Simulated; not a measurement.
# Ga4Au4Pr4, PBE: a self-consistent calculation at fixed positions

Program: an electronic-structure code (development build), plane waves with its own PAW datasets. The cell is a known structure type with other elements put in, then strained and with its atoms displaced. It was generated, and needn't be a real material.

## Input

Lengths are in Å, energies in eV and positions fractional. Keys for the starting density, mixing and convergence are left out.

```yaml
crystal:
  lattice:
    - [7.247163, 0.075978, -0.030718]
    - [0.04739, 4.561308, -0.087138]
    - [-0.03262, -0.148357, 7.870384]
  atoms:
    - { symbol: Ga, position: [0.174938, 0.276753, 0.045083] }
    - { symbol: Ga, position: [0.315807, 0.764541, 0.589946] }
    - { symbol: Ga, position: [0.701195, 0.230488, 0.402782] }
    - { symbol: Ga, position: [0.818369, 0.744927, 0.921539] }
    - { symbol: Au, position: [0.25934, 0.244842, 0.423138] }
    - { symbol: Au, position: [0.203304, 0.786829, 0.923196] }
    - { symbol: Au, position: [0.796817, 0.237947, 0.119676] }
    - { symbol: Au, position: [0.680014, 0.74973, 0.583675] }
    - { symbol: Pr, position: [0.029097, 0.198406, 0.688131] }
    - { symbol: Pr, position: [0.491782, 0.740477, 0.216393] }
    - { symbol: Pr, position: [0.516317, 0.314169, 0.806639] }
    - { symbol: Pr, position: [0.972203, 0.730411, 0.283429] }
kpoints:
  mp_grid: { grid: [3, 4, 3], shift: [0.5, 0.5, 0.5] }
magnetization:
  spin_polarized: false
scf:
  occupations: { method: fermi_dirac }
  lower_state_search: "off"
hamiltonian:
  pseudopotentials: { kind: paw }
  xc: pbe
basis:
  ecutwfc: 420
```

## Result

- Free energy: -95472.9595 eV per cell, -7956.0800 eV per atom (its zero depends on the PAW datasets)
- Energy extrapolated to zero smearing: -95472.1103 eV per cell
- Valence electrons: 180
- k-points at the start of the run: 18
- Spin: not polarised

Electrons near each atom are the smooth valence density's integral over a sphere (radii in Å: Ga 1.40, Au 1.40, Pr 1.40). The spheres may overlap, only waves up to 11 Å⁻¹ are summed, and the values aren't ionic charges.

| Atom | Electrons |
|---|---|
| Ga 1 | 12.26 |
| Ga 2 | 12.19 |
| Ga 3 | 12.31 |
| Ga 4 | 12.06 |
| Au 5 | 17.96 |
| Au 6 | 18.05 |
| Au 7 | 18.06 |
| Au 8 | 17.96 |
| Pr 9 | 10.52 |
| Pr 10 | 10.43 |
| Pr 11 | 10.44 |
| Pr 12 | 10.50 |

Long-wave Fourier components of the smooth valence density, as its integral over the cell times exp(-iG·r), in electrons:

| h k l | d, Å | Re | Im |
|---|---|---|---|
| 0 0 1 | 7.866 | -0.57 | -2.34 |
| 1 0 0 | 7.246 | 3.40 | -0.48 |
| 1 0 -1 | 5.350 | 10.4 | 2.92 |
| 1 0 1 | 5.309 | 28.1 | -4.76 |
| 0 1 0 | 4.558 | 3.05 | 0.94 |
| 0 1 -1 | 4.010 | 18.3 | 0.07 |
| 0 0 2 | 3.933 | 21.2 | -0.10 |
| 1 1 0 | 3.895 | 3.34 | -8.86 |
| 0 1 1 | 3.881 | -23.2 | 3.01 |
| 1 -1 0 | 3.823 | 5.43 | 5.04 |
| 2 0 0 | 3.623 | -44.7 | -8.61 |
| 1 1 -1 | 3.542 | 9.62 | 5.84 |
| 1 -1 1 | 3.476 | -5.91 | 2.84 |
| 1 0 -2 | 3.468 | -10.1 | -13.1 |

This state isn't known to be the ground state.
